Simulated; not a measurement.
# SbPr, PBE: a self-consistent calculation at fixed positions

Program: an electronic-structure code (development build), plane waves with its own PAW datasets. The cell is a known structure type with other elements put in, then strained and with its atoms displaced. It was generated, and needn't be a real material.

## Input

Lengths are in Å, energies in eV and positions fractional. Keys for the starting density, mixing and convergence are left out.

```yaml
crystal:
  lattice:
    - [0.008353, 3.206995, 3.19783]
    - [3.197312, 0.010241, 3.195942]
    - [3.200395, 3.208189, 0.007158]
  atoms:
    - { symbol: Sb, position: [0.988013, 0.013736, 0.001875] }
    - { symbol: Pr, position: [0.501234, 0.501914, 0.507549] }
kpoints:
  mp_grid: { grid: [5, 5, 5], shift: [0.0, 0.0, 0.0] }
magnetization:
  spin_polarized: false
scf:
  occupations: { method: gaussian, width: 0.0259 }
  lower_state_search: "off"
hamiltonian:
  pseudopotentials: { kind: paw }
  xc: pbe
basis:
  ecutwfc: 420
```

## Result

- Free energy: -13420.4111 eV per cell, -6710.2056 eV per atom (its zero depends on the PAW datasets)
- Energy extrapolated to zero smearing: -13420.4087 eV per cell
- Valence electrons: 28
- k-points at the start of the run: 63
- Spin: not polarised

Electrons near each atom are the smooth valence density's integral over a sphere (radii in Å: Sb 1.40, Pr 1.40). The spheres may overlap, only waves up to 11 Å⁻¹ are summed, and the values aren't ionic charges.

| Atom | Electrons |
|---|---|
| Sb 1 | 13.24 |
| Pr 2 | 10.36 |

Long-wave Fourier components of the smooth valence density, as its integral over the cell times exp(-iG·r), in electrons:

| h k l | d, Å | Re | Im |
|---|---|---|---|
| 1 1 1 | 3.701 | 3.28 | 0.25 |
| 0 0 1 | 3.690 | 3.27 | 0.22 |
| 1 0 0 | 3.688 | 3.24 | 0.84 |
| 0 1 0 | 3.686 | 3.23 | -0.81 |
| 1 0 1 | 3.202 | 15.4 | 0.27 |
| 0 1 1 | 3.195 | 15.3 | -1.28 |
| 1 1 0 | 3.193 | 15.4 | -0.22 |
| 1 1 2 | 2.266 | 10.1 | -0.62 |
| 2 1 1 | 2.264 | 10.1 | 0.10 |
| 1 2 1 | 2.260 | 10.0 | -1.00 |
| 0 1 -1 | 2.258 | 10.1 | -0.38 |
| 1 -1 0 | 2.258 | 9.98 | 1.09 |
| 1 0 -1 | 2.257 | 10.0 | 0.71 |
| 2 1 2 | 1.934 | 3.34 | 0.49 |

This state isn't known to be the ground state.
